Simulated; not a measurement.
# Te2Na6, r2SCAN: a self-consistent calculation at fixed positions

Program: an electronic-structure code (development build), plane waves with its own PAW datasets. The cell is a known structure type with other elements put in, at an estimated volume. It was generated, and needn't be a real material.

## Input

Lengths are in Å, energies in eV and positions fractional. Keys for the starting density, mixing and convergence are left out.

```yaml
crystal:
  lattice:
    - [5.477145, 0.0, 0.0]
    - [-2.738573, 4.743351, 0.0]
    - [0.0, 0.0, 9.706652]
  atoms:
    - { symbol: Te, position: [0.3333, 0.6667, 0.25] }
    - { symbol: Te, position: [0.6666, 0.3333, 0.75] }
    - { symbol: Na, position: [0.0, 0.0, 0.25] }
    - { symbol: Na, position: [0.0, 0.0, 0.75] }
    - { symbol: Na, position: [0.3333, 0.6667, 0.583] }
    - { symbol: Na, position: [0.6666, 0.3333, 0.083] }
    - { symbol: Na, position: [0.3333, 0.6667, 0.917] }
    - { symbol: Na, position: [0.6667, 0.3334, 0.417] }
kpoints:
  mp_grid: { grid: [4, 4, 2], shift: [0.0, 0.0, 0.0] }
magnetization:
  spin_polarized: false
scf:
  occupations: { method: fermi_dirac, width: 0.0156 }
  lower_state_search: "off"
hamiltonian:
  pseudopotentials: { kind: paw }
  xc: r2scan
basis:
  ecutwfc: 500
```

## Result

- Free energy: -22926.3034 eV per cell, -2865.7879 eV per atom (its zero depends on the PAW datasets)
- Energy extrapolated to zero smearing: -22926.3000 eV per cell
- Valence electrons: 86
- k-points at the start of the run: 20
- Spin: not polarised

Electrons near each atom are the smooth valence density's integral over a sphere (radii in Å: Te 1.40, Na 1.40). The spheres may overlap, only waves up to 11 Å⁻¹ are summed, and the values aren't ionic charges.

| Atom | Electrons |
|---|---|
| Te 1 | 14.13 |
| Te 2 | 14.13 |
| Na 3 | 8.24 |
| Na 4 | 8.24 |
| Na 5 | 8.20 |
| Na 6 | 8.19 |
| Na 7 | 8.19 |
| Na 8 | 8.20 |

Long-wave Fourier components of the smooth valence density, as its integral over the cell times exp(-iG·r), in electrons:

| h k l | d, Å | Re | Im |
|---|---|---|---|
| 0 0 2 | 4.853 | -25.6 | 0.00 |
| 0 1 0 | 4.743 | -12.6 | 0.00 |
| 1 -1 0 | 4.743 | -12.6 | -0.01 |
| 1 0 0 | 4.743 | -12.6 | -0.01 |
| 0 1 1 | 4.262 | 8.18 | 0.00 |
| 0 1 -1 | 4.262 | -8.17 | 0.00 |
| 1 -1 1 | 4.262 | 8.17 | 0.00 |
| 1 -1 -1 | 4.262 | -8.17 | 0.00 |
| 1 0 1 | 4.262 | -8.17 | -0.01 |
| 1 0 -1 | 4.262 | 8.17 | 0.00 |
| 0 1 2 | 3.392 | -10.4 | 0.00 |
| 0 1 -2 | 3.392 | -10.4 | 0.00 |
| 1 -1 2 | 3.392 | -10.4 | 0.00 |
| 1 -1 -2 | 3.392 | -10.4 | 0.00 |

This state isn't known to be the ground state.
